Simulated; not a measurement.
# Na2O8V2Ca2, PBE: a self-consistent calculation at fixed positions

Program: an electronic-structure code (development build), plane waves with its own PAW datasets. The cell is disordered. It was generated, and needn't be a real material.

## Input

Lengths are in Å, energies in eV and positions fractional. Keys for the starting density, mixing and convergence are left out.

```yaml
crystal:
  lattice:
    - [6.003722, -0.720909, -0.525593]
    - [-0.535677, 5.524535, -0.160664]
    - [0.967448, 1.325432, 6.460357]
  atoms:
    - { symbol: Na, position: [0.709511, 0.151814, 0.517772] }
    - { symbol: Na, position: [0.94581, 0.707422, 0.513553] }
    - { symbol: O, position: [0.997313, 0.527564, 0.205105] }
    - { symbol: O, position: [0.468894, 0.699956, 0.84449] }
    - { symbol: O, position: [0.159348, 0.739268, 0.818392] }
    - { symbol: O, position: [0.590421, 0.558645, 0.227264] }
    - { symbol: O, position: [0.353065, 0.716781, 0.594603] }
    - { symbol: O, position: [0.500045, 0.464835, 0.641571] }
    - { symbol: O, position: [0.482386, 0.052111, 0.84403] }
    - { symbol: O, position: [0.799312, 0.017988, 0.885906] }
    - { symbol: V, position: [0.71658, 0.426578, 0.92977] }
    - { symbol: V, position: [0.340075, 0.834965, 0.173834] }
    - { symbol: Ca, position: [0.236117, 0.264505, 0.40047] }
    - { symbol: Ca, position: [0.183766, 0.288007, 0.9157] }
kpoints:
  mp_grid: { grid: [3, 4, 3], shift: [0.0, 0.0, 0.0] }
magnetization:
  spin_polarized: false
scf:
  occupations: { method: tetrahedron }
  lower_state_search: "off"
hamiltonian:
  pseudopotentials: { kind: paw }
  xc: pbe
basis:
  ecutwfc: 420
```

## Result

- Free energy: -16952.7153 eV per cell, -1210.9082 eV per atom (its zero depends on the PAW datasets)
- Valence electrons: 112
- k-points at the start of the run: 19
- Spin: not polarised

Electrons near each atom are the smooth valence density's integral over a sphere (radii in Å: Na 1.40, O 0.95, V 1.40, Ca 1.40). The spheres may overlap, only waves up to 11 Å⁻¹ are summed, and the values aren't ionic charges.

| Atom | Electrons |
|---|---|
| Na 1 | 8.25 |
| Na 2 | 8.31 |
| O 3 | 5.44 |
| O 4 | 5.36 |
| O 5 | 5.36 |
| O 6 | 5.40 |
| O 7 | 5.34 |
| O 8 | 5.44 |
| O 9 | 5.37 |
| O 10 | 5.35 |
| V 11 | 11.50 |
| V 12 | 11.54 |
| Ca 13 | 8.46 |
| Ca 14 | 8.48 |

Long-wave Fourier components of the smooth valence density, as its integral over the cell times exp(-iG·r), in electrons:

| h k l | d, Å | Re | Im |
|---|---|---|---|
| 0 0 1 | 6.567 | 7.14 | 10.3 |
| 1 0 0 | 5.918 | -13.2 | -6.04 |
| 0 1 0 | 5.351 | -12.9 | 5.65 |
| 1 0 1 | 4.561 | -10.8 | -5.57 |
| 0 1 1 | 4.537 | 1.54 | 1.83 |
| 1 -1 0 | 4.489 | -12.3 | -2.65 |
| 1 0 -1 | 4.248 | 2.49 | 6.17 |
| 1 -1 -1 | 3.865 | -1.84 | -0.18 |
| 0 1 -1 | 3.845 | -3.90 | -3.68 |
| 1 1 0 | 3.596 | 8.34 | -5.00 |
| 1 -1 1 | 3.566 | -8.20 | 1.47 |
| 1 1 1 | 3.384 | -9.85 | -8.34 |
| 0 0 2 | 3.284 | 5.02 | 12.0 |
| 0 1 2 | 3.034 | 19.2 | -10.3 |

This state isn't known to be the ground state.
